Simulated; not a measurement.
# Nd2In4Sc4, r2SCAN: a self-consistent calculation at fixed positions

Program: an electronic-structure code (development build), plane waves with its own PAW datasets. The cell is a known structure type with other elements put in, at an estimated volume. It was generated, and needn't be a real material.

## Input

Lengths are in Å, energies in eV and positions fractional. Keys for the starting density, mixing and convergence are left out.

```yaml
crystal:
  lattice:
    - [4.158217, 0.0, 0.0]
    - [-2.079108, 3.601122, 0.0]
    - [0.0, 0.0, 17.682925]
  atoms:
    - { symbol: Nd, position: [0.0, 0.0, 0.5] }
    - { symbol: Nd, position: [0.0, 0.0, 0.0] }
    - { symbol: In, position: [0.6667, 0.3333, 0.32729] }
    - { symbol: In, position: [0.3334, 0.6667, 0.82729] }
    - { symbol: In, position: [0.6667, 0.3333, 0.17271] }
    - { symbol: In, position: [0.3333, 0.6666, 0.67271] }
    - { symbol: Sc, position: [0.3333, 0.6667, 0.39253] }
    - { symbol: Sc, position: [0.6666, 0.3333, 0.89253] }
    - { symbol: Sc, position: [0.3333, 0.6667, 0.10747] }
    - { symbol: Sc, position: [0.6667, 0.3334, 0.60747] }
kpoints:
  mp_grid: { grid: [5, 5, 1], shift: [0.0, 0.0, 0.5] }
magnetization:
  spin_polarized: false
scf:
  occupations: { method: fermi_dirac }
  lower_state_search: standard
hamiltonian:
  pseudopotentials: { kind: paw }
  xc: r2scan
basis:
  ecutwfc: 500
```

## Result

- Free energy: -45687.8380 eV per cell, -4568.7838 eV per atom (its zero depends on the PAW datasets)
- Energy extrapolated to zero smearing: -45687.3640 eV per cell
- Valence electrons: 124
- k-points at the start of the run: 9
- Spin: not polarised

Electrons near each atom are the smooth valence density's integral over a sphere (radii in Å: Nd 1.40, In 1.40, Sc 1.40). The spheres may overlap, only waves up to 11 Å⁻¹ are summed, and the values aren't ionic charges.

| Atom | Electrons |
|---|---|
| Nd 1 | 11.69 |
| Nd 2 | 11.69 |
| In 3 | 11.69 |
| In 4 | 11.69 |
| In 5 | 11.69 |
| In 6 | 11.69 |
| Sc 7 | 9.72 |
| Sc 8 | 9.72 |
| Sc 9 | 9.72 |
| Sc 10 | 9.72 |

Long-wave Fourier components of the smooth valence density, as its integral over the cell times exp(-iG·r), in electrons:

| h k l | d, Å | Re | Im |
|---|---|---|---|
| 0 0 2 | 8.841 | 6.82 | 0.00 |
| 0 0 4 | 4.421 | -25.0 | 0.00 |
| 1 0 0 | 3.601 | -15.9 | 0.00 |
| 0 1 0 | 3.601 | -15.9 | 0.00 |
| 1 -1 0 | 3.601 | -15.9 | 0.00 |
| 1 0 1 | 3.529 | 11.0 | -0.01 |
| 1 0 -1 | 3.529 | -11.0 | 0.01 |
| 0 1 1 | 3.529 | -11.0 | -0.01 |
| 0 1 -1 | 3.529 | 11.0 | 0.01 |
| 1 -1 1 | 3.529 | -11.0 | 0.01 |
| 1 -1 -1 | 3.529 | 11.0 | -0.01 |
| 0 1 2 | 3.335 | 20.8 | 0.01 |
| 0 1 -2 | 3.335 | 20.8 | -0.01 |
| 1 0 2 | 3.335 | 20.8 | -0.01 |

This state isn't known to be the ground state.
